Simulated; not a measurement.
# Au3In3La3, LDA: a self-consistent calculation at fixed positions

Program: an electronic-structure code (development build), plane waves with its own PAW datasets. The cell is strained, with displaced atoms. It was generated, and needn't be a real material.

## Input

Lengths are in Å, energies in eV and positions fractional. Keys for the starting density, mixing and convergence are left out.

```yaml
crystal:
  lattice:
    - [7.589716, -0.020529, 0.049663]
    - [-3.812636, 6.596224, -0.043543]
    - [0.027733, -0.012065, 4.127459]
  atoms:
    - { symbol: Au, position: [0.993143, 0.013444, 0.468951] }
    - { symbol: In, position: [0.282254, 0.990629, 0.98689] }
    - { symbol: In, position: [0.737654, 0.737571, 0.99504] }
    - { symbol: In, position: [0.005385, 0.269184, 0.955348] }
    - { symbol: Au, position: [0.303426, 0.67237, 0.99828] }
    - { symbol: Au, position: [0.668122, 0.325863, 0.980931] }
    - { symbol: La, position: [0.592322, 0.990866, 0.553409] }
    - { symbol: La, position: [0.429149, 0.384646, 0.490866] }
    - { symbol: La, position: [0.012658, 0.592912, 0.553427] }
kpoints:
  mp_grid: { grid: [3, 3, 4], shift: [0.5, 0.5, 0.5] }
magnetization:
  spin_polarized: false
scf:
  occupations: { method: fermi_dirac, width: 0.0769 }
  lower_state_search: "off"
hamiltonian:
  pseudopotentials: { kind: paw }
  xc: lda
basis:
  ecutwfc: 420
```

## Result

- Free energy: -73200.1272 eV per cell, -8133.3475 eV per atom (its zero depends on the PAW datasets)
- Energy extrapolated to zero smearing: -73200.0891 eV per cell
- Valence electrons: 129
- k-points at the start of the run: 18
- Spin: not polarised

Electrons near each atom are the smooth valence density's integral over a sphere (radii in Å: Au 1.40, In 1.40, La 1.40). The spheres may overlap, only waves up to 11 Å⁻¹ are summed, and the values aren't ionic charges.

| Atom | Electrons |
|---|---|
| Au 1 | 17.95 |
| In 2 | 11.78 |
| In 3 | 11.61 |
| In 4 | 11.70 |
| Au 5 | 18.14 |
| Au 6 | 18.11 |
| La 7 | 8.37 |
| La 8 | 8.30 |
| La 9 | 8.38 |

Long-wave Fourier components of the smooth valence density, as its integral over the cell times exp(-iG·r), in electrons:

| h k l | d, Å | Re | Im |
|---|---|---|---|
| 1 -1 0 | 6.591 | -2.77 | -0.67 |
| 0 1 0 | 6.586 | 5.28 | -1.28 |
| 1 0 0 | 6.561 | 4.86 | -0.37 |
| 0 0 1 | 4.127 | 25.0 | 6.60 |
| 1 -2 0 | 3.809 | 23.8 | -1.04 |
| 2 -1 0 | 3.795 | 22.3 | 20.7 |
| 1 1 0 | 3.792 | 22.7 | -5.82 |
| 1 -1 1 | 3.521 | -20.7 | -8.95 |
| 1 0 1 | 3.507 | -15.7 | -2.45 |
| 0 1 -1 | 3.506 | -17.2 | 4.89 |
| 0 1 1 | 3.488 | -13.4 | -0.04 |
| 1 0 -1 | 3.480 | -12.6 | -1.10 |
| 1 -1 -1 | 3.476 | -19.8 | 4.61 |
| 2 -2 0 | 3.296 | 7.05 | 1.86 |

This state isn't known to be the ground state.
